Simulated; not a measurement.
# La2Si3Co4, PBE: a self-consistent calculation at fixed positions

Program: an electronic-structure code (development build), plane waves with its own PAW datasets. The cell is a crystal's, with a point defect. It was generated, and needn't be a real material.

## Input

Lengths are in Å, energies in eV and positions fractional. Keys for the starting density, mixing and convergence are left out.

```yaml
crystal:
  lattice:
    - [-4.0e-05, 8.013122, -0.002189]
    - [4.007164, -2.0e-05, -0.000128]
    - [2.003733, 2.004643, -5.027287]
  atoms:
    - { symbol: La, position: [0.000289, 0.003841, 0.003131] }
    - { symbol: La, position: [0.48776, 0.998543, 0.999977] }
    - { symbol: Si, position: [0.681477, 0.362675, 0.247495] }
    - { symbol: Si, position: [0.31003, 0.609082, 0.757201] }
    - { symbol: Si, position: [0.807286, 0.607346, 0.761771] }
    - { symbol: Co, position: [0.37302, 0.251306, 0.499662] }
    - { symbol: Co, position: [0.869871, 0.250178, 0.500565] }
    - { symbol: Co, position: [0.113747, 0.737894, 0.512463] }
    - { symbol: Co, position: [0.62706, 0.758195, 0.498209] }
kpoints:
  mp_grid: { grid: [3, 5, 4], shift: [0.0, 0.0, 0.0] }
magnetization:
  spin_polarized: false
scf:
  occupations: { method: fermi_dirac, width: 0.0271 }
  lower_state_search: "off"
hamiltonian:
  pseudopotentials: { kind: paw }
  xc: pbe
basis:
  ecutwfc: 420
```

## Result

- Free energy: -34915.4145 eV per cell, -3879.4905 eV per atom (its zero depends on the PAW datasets)
- Energy extrapolated to zero smearing: -34915.4038 eV per cell
- Valence electrons: 102
- k-points at the start of the run: 31
- Spin: not polarised

Electrons near each atom are the smooth valence density's integral over a sphere (radii in Å: La 1.40, Si 1.40, Co 1.39). The spheres may overlap, only waves up to 11 Å⁻¹ are summed, and the values aren't ionic charges.

| Atom | Electrons |
|---|---|
| La 1 | 8.28 |
| La 2 | 8.27 |
| Si 3 | 3.72 |
| Si 4 | 3.57 |
| Si 5 | 3.68 |
| Co 6 | 16.64 |
| Co 7 | 16.62 |
| Co 8 | 16.48 |
| Co 9 | 16.81 |

Long-wave Fourier components of the smooth valence density, as its integral over the cell times exp(-iG·r), in electrons:

| h k l | d, Å | Re | Im |
|---|---|---|---|
| 1 0 0 | 7.442 | -0.70 | 3.49 |
| 1 0 1 | 5.142 | 2.65 | 0.35 |
| 0 0 1 | 5.027 | -45.5 | 3.54 |
| 2 0 1 | 3.723 | 7.58 | -0.56 |
| 0 1 1 | 3.722 | 6.77 | -1.61 |
| 0 1 0 | 3.722 | 6.58 | 0.65 |
| 2 0 0 | 3.721 | 7.53 | 1.92 |
| 1 0 -1 | 3.593 | -2.87 | -2.93 |
| 1 1 1 | 3.529 | 0.62 | -3.48 |
| 1 -1 0 | 3.529 | -1.18 | -1.26 |
| 1 -1 -1 | 3.160 | 0.79 | -0.05 |
| 1 1 0 | 3.160 | -0.63 | 1.34 |
| 2 -1 0 | 2.833 | -38.9 | -1.87 |
| 2 1 1 | 2.833 | -38.8 | -1.07 |

This state isn't known to be the ground state.
